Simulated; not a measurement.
# CRh2B2Ce, PBEsol: a self-consistent calculation at fixed positions

Program: an electronic-structure code (development build), plane waves with its own PAW datasets. The cell is strained, with displaced atoms. It was generated, and needn't be a real material.

## Input

Lengths are in Å, energies in eV and positions fractional. Keys for the starting density, mixing and convergence are left out.

```yaml
crystal:
  lattice:
    - [0.082873, 3.867643, -0.049581]
    - [3.830088, 0.082873, -0.118737]
    - [2.113684, 2.040902, -5.124641]
  atoms:
    - { symbol: C, position: [0.989244, 0.011886, 0.005921] }
    - { symbol: Rh, position: [0.732261, 0.2516, 0.491961] }
    - { symbol: Rh, position: [0.308024, 0.749115, 0.470741] }
    - { symbol: B, position: [0.140357, 0.141031, 0.693279] }
    - { symbol: B, position: [0.857597, 0.839627, 0.32226] }
    - { symbol: Ce, position: [0.489019, 0.512726, 0.013639] }
kpoints:
  mp_grid: { grid: [5, 5, 4], shift: [0.5, 0.5, 0.0] }
magnetization:
  spin_polarized: false
scf:
  occupations: { method: fermi_dirac }
  lower_state_search: "off"
hamiltonian:
  pseudopotentials: { kind: paw }
  xc: pbesol
basis:
  ecutwfc: 420
```

## Result

- Free energy: -19717.1077 eV per cell, -3286.1846 eV per atom (its zero depends on the PAW datasets)
- Energy extrapolated to zero smearing: -19717.0453 eV per cell
- Valence electrons: 56
- k-points at the start of the run: 51
- Spin: not polarised

Electrons near each atom are the smooth valence density's integral over a sphere (radii in Å: C 1.06, Rh 1.40, B 1.15, Ce 1.40). The spheres may overlap, only waves up to 11 Å⁻¹ are summed, and the values aren't ionic charges.

| Atom | Electrons |
|---|---|
| C 1 | 3.96 |
| Rh 2 | 16.83 |
| Rh 3 | 16.85 |
| B 4 | 3.23 |
| B 5 | 3.58 |
| Ce 6 | 9.36 |

Long-wave Fourier components of the smooth valence density, as its integral over the cell times exp(-iG·r), in electrons:

| h k l | d, Å | Re | Im |
|---|---|---|---|
| 0 0 1 | 5.032 | -18.5 | -4.09 |
| 0 1 1 | 3.648 | 0.47 | 0.90 |
| 1 0 1 | 3.636 | 2.61 | 0.06 |
| 1 0 0 | 3.579 | -6.66 | 0.53 |
| 0 1 0 | 3.502 | -1.22 | 0.39 |
| 1 1 1 | 2.776 | -11.2 | -0.22 |
| 1 -1 0 | 2.662 | -10.6 | 3.03 |
| 0 1 2 | 2.602 | -5.96 | 0.03 |
| 1 0 2 | 2.564 | -5.25 | 0.32 |
| 0 0 2 | 2.516 | 21.0 | 3.64 |
| 1 0 -1 | 2.504 | 2.19 | -1.70 |
| 1 1 2 | 2.497 | 21.7 | 1.16 |
| 0 1 -1 | 2.448 | -3.90 | -0.18 |
| 1 -1 -1 | 2.379 | 19.3 | -2.88 |

This state isn't known to be the ground state.
